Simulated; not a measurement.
# KSb, a composed functional: a self-consistent calculation at fixed positions

Program: an electronic-structure code (development build), plane waves with its own PAW datasets. The cell is a known structure type with other elements put in, at an estimated volume. It was generated, and needn't be a real material.

## Input

Lengths are in Å, energies in eV and positions fractional. Keys for the starting density, mixing and convergence are left out.

```yaml
crystal:
  lattice:
    - [0.0, 3.300707, 3.300707]
    - [3.300707, 0.0, 3.300707]
    - [3.300707, 3.300707, 0.0]
  atoms:
    - { symbol: K, position: [0.0, 0.0, 0.0] }
    - { symbol: Sb, position: [0.5, 0.5, 0.5] }
kpoints:
  mp_grid: { grid: [5, 5, 5], shift: [0.0, 0.0, 0.0] }
magnetization:
  spin_polarized: false
scf:
  occupations: { method: fermi_dirac }
  lower_state_search: "off"
hamiltonian:
  pseudopotentials: { kind: paw }
  xc: { exchange: r2scan, correlation: pbe }
basis:
  ecutwfc: 500
```

## Result

- Free energy: -8040.3556 eV per cell, -4020.1778 eV per atom (its zero depends on the PAW datasets)
- Energy extrapolated to zero smearing: -8040.2889 eV per cell
- Valence electrons: 24
- k-points at the start of the run: 10
- Spin: not polarised

Electrons near each atom are the smooth valence density's integral over a sphere (radii in Å: K 1.40, Sb 1.40). The spheres may overlap, only waves up to 11 Å⁻¹ are summed, and the values aren't ionic charges.

| Atom | Electrons |
|---|---|
| K 1 | 7.91 |
| Sb 2 | 12.97 |

Long-wave Fourier components of the smooth valence density, as its integral over the cell times exp(-iG·r), in electrons:

| h k l | d, Å | Re | Im |
|---|---|---|---|
| 0 0 1 | 3.811 | -4.48 | 0.00 |
| 0 1 0 | 3.811 | -4.48 | 0.00 |
| 1 0 0 | 3.811 | -4.48 | 0.00 |
| 1 1 1 | 3.811 | -4.48 | 0.00 |
| 0 1 1 | 3.301 | 14.9 | 0.00 |
| 1 0 1 | 3.301 | 14.9 | 0.00 |
| 1 1 0 | 3.301 | 14.9 | 0.00 |
| 0 1 -1 | 2.334 | 10.8 | 0.00 |
| 1 0 -1 | 2.334 | 10.8 | 0.00 |
| 1 1 2 | 2.334 | 10.8 | 0.00 |
| 1 2 1 | 2.334 | 10.8 | 0.00 |
| 1 -1 0 | 2.334 | 10.8 | 0.00 |
| 2 1 1 | 2.334 | 10.8 | 0.00 |
| 1 1 -1 | 1.990 | -2.87 | 0.00 |

This state isn't known to be the ground state.
